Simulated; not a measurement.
# Ba3Cd2Sb4, PBE0: a self-consistent calculation at fixed positions

Program: an electronic-structure code (development build), plane waves with its own PAW datasets. The cell matches entry 4306710 of the Crystallography Open Database, at 1.037 times its volume per atom.

## Input

Lengths are in Å, energies in eV and positions fractional. Keys for the starting density, mixing and convergence are left out.

```yaml
crystal:
  lattice:
    - [0.0, 4.92732, 0.0]
    - [9.027143, -2.46366, 0.0]
    - [2.940651, 0.0, -7.200821]
  atoms:
    - { symbol: Ba, position: [0.14194, 0.28388, 0.40969] }
    - { symbol: Ba, position: [0.85806, 0.71612, 0.59031] }
    - { symbol: Ba, position: [0.0, 0.0, 0.0] }
    - { symbol: Cd, position: [0.33167, 0.66334, 0.97174] }
    - { symbol: Cd, position: [0.66833, 0.33666, 0.02826] }
    - { symbol: Sb, position: [0.20771, 0.41542, 0.80346] }
    - { symbol: Sb, position: [0.79229, 0.58458, 0.19654] }
    - { symbol: Sb, position: [0.49775, 0.9955, 0.68486] }
    - { symbol: Sb, position: [0.50225, 0.0045, 0.31514] }
kpoints:
  mp_grid: { grid: [3, 1, 2], shift: [0, 0, 0] }
magnetization:
  spin_polarized: false
scf:
  occupations: { method: fermi_dirac }
hamiltonian:
  pseudopotentials: { kind: paw }
  xc: pbe0
basis:
  ecutwfc: 420
```

## Result

The hybrid ran on the mesh above. Its free energy and density were then corrected to a 4×2×3 mesh, by adding the change that a PBE run showed between the two meshes.

- Free energy: -60334.6761 eV per cell, -6703.8529 eV per atom (its zero depends on the PAW datasets)
- Valence electrons: 130
- k-points at the start of the run: 4
- Spin: not polarised

Electrons near each atom are the smooth valence density's integral over a sphere (radii in Å: Ba 1.40, Cd 1.40, Sb 1.40). The spheres may overlap, only waves up to 11 Å⁻¹ are summed, and the values aren't ionic charges.

| Atom | Electrons |
|---|---|
| Ba 1 | 7.33 |
| Ba 2 | 7.33 |
| Ba 3 | 7.36 |
| Cd 4 | 18.69 |
| Cd 5 | 18.69 |
| Sb 6 | 13.16 |
| Sb 7 | 13.16 |
| Sb 8 | 13.17 |
| Sb 9 | 13.17 |

Long-wave Fourier components of the smooth valence density, as its integral over the cell times exp(-iG·r), in electrons:

| h k l | d, Å | Re | Im |
|---|---|---|---|
| 0 1 0 | 8.357 | -10.9 | 0.00 |
| 0 0 1 | 7.201 | 29.0 | 0.00 |
| 0 1 1 | 6.894 | -28.0 | 0.00 |
| 1 0 0 | 4.726 | -20.1 | 0.00 |
| 1 -1 0 | 4.726 | -20.1 | 0.00 |
| 0 1 -1 | 4.654 | -24.5 | 0.00 |
| 0 2 1 | 4.410 | -18.6 | 0.00 |
| 0 2 0 | 4.179 | 13.9 | 0.00 |
| 1 0 1 | 4.160 | 16.3 | 0.00 |
| 1 -1 -1 | 4.160 | 16.3 | 0.00 |
| 0 1 2 | 3.883 | -4.68 | 0.00 |
| 1 0 -1 | 3.771 | -25.0 | 0.00 |
| 1 -1 1 | 3.771 | -25.0 | 0.00 |
| 1 1 0 | 3.691 | -8.77 | 0.00 |

This state isn't known to be the ground state.
